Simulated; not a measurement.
# F8Pd2, PBE: a self-consistent calculation at fixed positions

Program: an electronic-structure code (development build), plane waves with its own PAW datasets. The cell is strained, with displaced atoms. It was generated, and needn't be a real material.

## Input

Lengths are in Å, energies in eV and positions fractional. Keys for the starting density, mixing and convergence are left out.

```yaml
crystal:
  lattice:
    - [-0.003233, 4.599076, 2.897478]
    - [0.005779, -4.599396, 2.897986]
    - [4.638952, -0.004394, -2.895692]
  atoms:
    - { symbol: F, position: [0.259927, 0.999827, 0.295829] }
    - { symbol: F, position: [0.693119, 0.996162, 0.67939] }
    - { symbol: F, position: [0.729273, 0.937202, 0.159241] }
    - { symbol: F, position: [0.796308, 0.578067, 0.818028] }
    - { symbol: F, position: [0.819011, 0.544023, 0.322612] }
    - { symbol: F, position: [0.210336, 0.457743, 0.691579] }
    - { symbol: F, position: [0.22327, 0.436125, 0.159484] }
    - { symbol: F, position: [0.273163, 0.028809, 0.801896] }
    - { symbol: Pd, position: [0.013001, 0.986226, 0.031595] }
    - { symbol: Pd, position: [0.761825, 0.253124, 0.460469] }
kpoints:
  mp_grid: { grid: [4, 4, 4], shift: [0.5, 0.0, 0.5] }
magnetization:
  spin_polarized: false
scf:
  occupations: { method: cold, width: 0.0112 }
  lower_state_search: "off"
hamiltonian:
  pseudopotentials: { kind: paw }
  xc: pbe
basis:
  ecutwfc: 420
```

## Result

- Free energy: -20398.1045 eV per cell, -2039.8105 eV per atom (its zero depends on the PAW datasets)
- Energy extrapolated to zero smearing: -20398.1045 eV per cell
- Valence electrons: 92
- k-points at the start of the run: 32
- Spin: not polarised

Electrons near each atom are the smooth valence density's integral over a sphere (radii in Å: F 0.96, Pd 1.40). The spheres may overlap, only waves up to 11 Å⁻¹ are summed, and the values aren't ionic charges.

| Atom | Electrons |
|---|---|
| F 1 | 6.91 |
| F 2 | 6.61 |
| F 3 | 6.76 |
| F 4 | 6.75 |
| F 5 | 6.63 |
| F 6 | 6.56 |
| F 7 | 6.58 |
| F 8 | 6.53 |
| Pd 9 | 18.87 |
| Pd 10 | 17.46 |

Long-wave Fourier components of the smooth valence density, as its integral over the cell times exp(-iG·r), in electrons:

| h k l | d, Å | Re | Im |
|---|---|---|---|
| 0 0 1 | 4.640 | 2.00 | -5.26 |
| 1 -1 0 | 4.599 | 0.99 | -2.07 |
| 0 1 0 | 4.339 | 14.5 | -10.9 |
| 1 0 -1 | 4.336 | 9.30 | -10.3 |
| 1 0 0 | 4.335 | 17.6 | 11.7 |
| 0 1 -1 | 4.332 | 15.8 | 17.4 |
| 1 -1 -1 | 3.270 | 27.6 | -0.19 |
| 1 -1 1 | 3.263 | 25.3 | -2.14 |
| 1 1 -1 | 2.898 | 0.32 | 8.32 |
| 0 1 1 | 2.619 | 8.74 | 9.37 |
| 1 0 -2 | 2.617 | 14.8 | 12.0 |
| 1 0 1 | 2.616 | 11.3 | -14.7 |
| 0 1 -2 | 2.614 | 5.18 | -2.71 |
| 1 -2 0 | 2.603 | 3.51 | -13.7 |

This state isn't known to be the ground state.
